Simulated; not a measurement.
# LaF5, a composed functional: a self-consistent calculation at fixed positions

Program: an electronic-structure code (development build), plane waves with its own PAW datasets. The system is an isolated atom, molecule or cluster in a periodic box.

## Input

Lengths are in Å, energies in eV and positions fractional. Keys for the starting density, mixing and convergence are left out.

```yaml
crystal:
  lattice:
    - [15.732857, 0.0, 0.0]
    - [0.0, 15.732857, 0.0]
    - [0.0, 0.0, 15.732857]
  atoms:
    - { symbol: La, position: [0.5, 0.5, 0.5] }
    - { symbol: F, position: [0.671895915, 0.5, 0.5] }
    - { symbol: F, position: [0.414052042, 0.648866229, 0.5] }
    - { symbol: F, position: [0.414052042, 0.351133771, 0.5] }
    - { symbol: F, position: [0.5, 0.5, 0.671895915] }
    - { symbol: F, position: [0.5, 0.5, 0.328104085] }
kpoints:
  mp_grid: { grid: [1, 1, 1], shift: [0.0, 0.0, 0.0] }
magnetization:
  spin_polarized: false
scf:
  occupations: { method: fermi_dirac }
  lower_state_search: "off"
hamiltonian:
  pseudopotentials: { kind: paw }
  xc:
    exchange: { pbe: { weight: 1.0, kappa: 0.52, mu: 0.2668 } }
    correlation: pbesol
total_charge: 1
basis:
  ecutwfc: 420
```

## Result

- Free energy: -10335.3353 eV per cell, -1722.5559 eV per atom (its zero depends on the PAW datasets)
- Energy extrapolated to zero smearing: -10334.9103 eV per cell
- Valence electrons: 45
- k-points at the start of the run: 1
- Spin: not polarised

Electrons near each atom are the smooth valence density's integral over a sphere (radii in Å: La 1.40, F 0.96). The spheres may overlap, only waves up to 11 Å⁻¹ are summed, and the values aren't ionic charges.

| Atom | Electrons |
|---|---|
| La 1 | 7.79 |
| F 2 | 6.38 |
| F 3 | 6.38 |
| F 4 | 6.38 |
| F 5 | 6.38 |
| F 6 | 6.38 |

Long-wave Fourier components of the smooth valence density, as its integral over the cell times exp(-iG·r), in electrons:

| h k l | d, Å | Re | Im |
|---|---|---|---|
| 0 0 1 | 15.733 | -36.9 | 0.00 |
| 0 1 0 | 15.733 | -38.6 | 0.00 |
| 1 0 0 | 15.733 | -38.6 | -1.03 |
| 0 1 1 | 11.125 | 30.6 | 0.00 |
| 0 1 -1 | 11.125 | 30.6 | 0.00 |
| 1 0 1 | 11.125 | 30.6 | 1.02 |
| 1 0 -1 | 11.125 | 30.6 | 1.02 |
| 1 1 0 | 11.125 | 33.1 | -1.90 |
| 1 -1 0 | 11.125 | 33.1 | -1.90 |
| 1 1 1 | 9.083 | -25.3 | 1.88 |
| 1 1 -1 | 9.083 | -25.3 | 1.88 |
| 1 -1 1 | 9.083 | -25.3 | 1.88 |
| 1 -1 -1 | 9.083 | -25.3 | 1.88 |
| 0 0 2 | 7.866 | 21.1 | 0.00 |

This state isn't known to be the ground state.
